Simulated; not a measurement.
# B11Si, r2SCAN: a self-consistent calculation at fixed positions

Program: an electronic-structure code (development build), plane waves with its own PAW datasets. The cell is a crystal's, with a point defect. It was generated, and needn't be a real material.

## Input

Lengths are in Å, energies in eV and positions fractional. Keys for the starting density, mixing and convergence are left out.

```yaml
crystal:
  lattice:
    - [4.992109, -0.022386, 0.002925]
    - [-2.515442, 4.401505, 0.012725]
    - [-2.50002, 1.488613, 4.263137]
  atoms:
    - { symbol: B, position: [0.991195, 0.00339, 0.646643] }
    - { symbol: Si, position: [0.971815, 0.372827, 0.629934] }
    - { symbol: B, position: [0.619201, 0.899079, 0.707664] }
    - { symbol: B, position: [0.974137, 0.988295, 0.307708] }
    - { symbol: B, position: [0.341084, 0.026223, 0.32037] }
    - { symbol: B, position: [0.002877, 0.68161, 0.307681] }
    - { symbol: B, position: [0.236785, 0.749417, 0.119764] }
    - { symbol: B, position: [0.188831, 0.347118, 0.029172] }
    - { symbol: B, position: [0.621579, 0.801325, 0.022929] }
    - { symbol: B, position: [0.760174, 0.220579, 0.918402] }
    - { symbol: B, position: [0.342118, 0.175088, 0.964304] }
    - { symbol: B, position: [0.770463, 0.648044, 0.898613] }
kpoints:
  mp_grid: { grid: [5, 4, 4], shift: [0.5, 0.0, 0.0] }
magnetization:
  spin_polarized: false
scf:
  occupations: { method: fermi_dirac }
  lower_state_search: "off"
hamiltonian:
  pseudopotentials: { kind: paw }
  xc: r2scan
basis:
  ecutwfc: 500
```

## Result

- Free energy: -2352.7142 eV per cell, -196.0595 eV per atom (its zero depends on the PAW datasets)
- Energy extrapolated to zero smearing: -2352.6780 eV per cell
- Valence electrons: 37
- k-points at the start of the run: 42
- Spin: not polarised

Electrons near each atom are the smooth valence density's integral over a sphere (radii in Å: B 1.15, Si 1.40). The spheres may overlap, only waves up to 11 Å⁻¹ are summed, and the values aren't ionic charges.

| Atom | Electrons |
|---|---|
| B 1 | 3.41 |
| Si 2 | 5.20 |
| B 3 | 4.03 |
| B 4 | 3.64 |
| B 5 | 3.72 |
| B 6 | 4.08 |
| B 7 | 3.13 |
| B 8 | 3.64 |
| B 9 | 3.66 |
| B 10 | 3.37 |
| B 11 | 3.55 |
| B 12 | 3.51 |

Long-wave Fourier components of the smooth valence density, as its integral over the cell times exp(-iG·r), in electrons:

| h k l | d, Å | Re | Im |
|---|---|---|---|
| 0 0 1 | 4.260 | 5.14 | 0.12 |
| 0 1 0 | 4.144 | 5.03 | 1.44 |
| 1 -1 -1 | 4.126 | 5.67 | 0.06 |
| 1 0 0 | 4.100 | 4.34 | 0.30 |
| 0 1 1 | 3.629 | 0.80 | -1.13 |
| 1 -1 0 | 3.596 | 0.77 | 0.46 |
| 1 0 -1 | 3.574 | 1.58 | 1.02 |
| 1 -1 -2 | 2.579 | -2.76 | 0.77 |
| 0 1 -1 | 2.575 | -2.86 | -0.27 |
| 1 0 1 | 2.575 | -5.52 | -1.18 |
| 1 -2 -1 | 2.535 | -1.65 | -0.93 |
| 1 1 0 | 2.515 | -2.55 | -0.37 |
| 2 -1 -1 | 2.496 | -2.02 | -0.36 |
| 0 1 2 | 2.215 | -0.95 | -1.74 |

This state isn't known to be the ground state.
